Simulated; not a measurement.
# Zn3Be3H6Mg2K2, PBE: a self-consistent calculation at fixed positions

Program: an electronic-structure code (development build), plane waves with its own PAW datasets. The cell is a stack of two films. It was generated, and needn't be a real material.

## Input

Lengths are in Å, energies in eV and positions fractional. Keys for the starting density, mixing and convergence are left out.

```yaml
crystal:
  lattice:
    - [4.170698, -0.011911, 0.049288]
    - [-0.010146, 3.599795, 0.016315]
    - [0.186746, 0.072564, 15.388482]
  atoms:
    - { symbol: Zn, position: [0.18454, 0.920572, 0.051405] }
    - { symbol: Zn, position: [0.699213, 0.945338, 0.163822] }
    - { symbol: Zn, position: [0.169023, 0.987281, 0.289176] }
    - { symbol: Be, position: [0.665239, 0.47774, 0.04752] }
    - { symbol: Be, position: [0.192943, 0.439078, 0.183042] }
    - { symbol: Be, position: [0.641797, 0.41382, 0.278059] }
    - { symbol: H, position: [0.935154, 0.647911, 0.452041] }
    - { symbol: H, position: [0.888261, 0.621455, 0.761032] }
    - { symbol: H, position: [0.422383, 0.672543, 0.601305] }
    - { symbol: H, position: [0.360619, 0.614473, 0.88613] }
    - { symbol: H, position: [0.889946, 0.111754, 0.59712] }
    - { symbol: H, position: [0.880001, 0.074964, 0.906698] }
    - { symbol: Mg, position: [0.897574, 0.591291, 0.598207] }
    - { symbol: Mg, position: [0.929736, 0.640565, 0.909807] }
    - { symbol: K, position: [0.427852, 0.119439, 0.450117] }
    - { symbol: K, position: [0.36551, 0.110573, 0.757721] }
kpoints:
  mp_grid: { grid: [4, 5, 2], shift: [0.0, 0.0, 0.5] }
magnetization:
  spin_polarized: false
scf:
  occupations: { method: fermi_dirac }
  lower_state_search: "off"
hamiltonian:
  pseudopotentials: { kind: paw }
  xc: pbe
basis:
  ecutwfc: 420
```

## Result

- Free energy: -17249.5011 eV per cell, -1078.0938 eV per atom (its zero depends on the PAW datasets)
- Energy extrapolated to zero smearing: -17249.4627 eV per cell
- Valence electrons: 86
- k-points at the start of the run: 20
- Spin: not polarised

Electrons near each atom are the smooth valence density's integral over a sphere (radii in Å: Zn 1.40, Be 1.31, H 0.66, Mg 1.40, K 1.40). The spheres may overlap, only waves up to 11 Å⁻¹ are summed, and the values aren't ionic charges.

| Atom | Electrons |
|---|---|
| Zn 1 | 11.15 |
| Zn 2 | 11.29 |
| Zn 3 | 11.19 |
| Be 4 | 1.50 |
| Be 5 | 1.61 |
| Be 6 | 1.53 |
| H 7 | 0.60 |
| H 8 | 0.61 |
| H 9 | 0.64 |
| H 10 | 0.64 |
| H 11 | 0.71 |
| H 12 | 0.70 |
| Mg 13 | 8.99 |
| Mg 14 | 9.23 |
| K 15 | 7.89 |
| K 16 | 7.86 |

Long-wave Fourier components of the smooth valence density, as its integral over the cell times exp(-iG·r), in electrons:

| h k l | d, Å | Re | Im |
|---|---|---|---|
| 0 0 1 | 15.385 | 8.12 | -9.40 |
| 0 0 2 | 7.692 | -1.01 | -7.11 |
| 0 0 3 | 5.128 | -2.21 | 4.94 |
| 1 0 0 | 4.170 | 10.0 | -5.82 |
| 1 0 1 | 4.049 | 2.04 | 2.29 |
| 1 0 -1 | 4.000 | 10.3 | -3.14 |
| 0 0 4 | 3.846 | -1.42 | -3.57 |
| 1 0 2 | 3.703 | 14.6 | 1.97 |
| 1 0 -2 | 3.630 | -4.30 | 1.80 |
| 0 1 0 | 3.600 | 20.5 | 11.4 |
| 0 1 1 | 3.512 | 6.93 | -10.7 |
| 0 1 -1 | 3.498 | 6.31 | 30.5 |
| 1 0 3 | 3.274 | -2.24 | 4.69 |
| 0 1 2 | 3.272 | -4.13 | 2.58 |

This state isn't known to be the ground state.
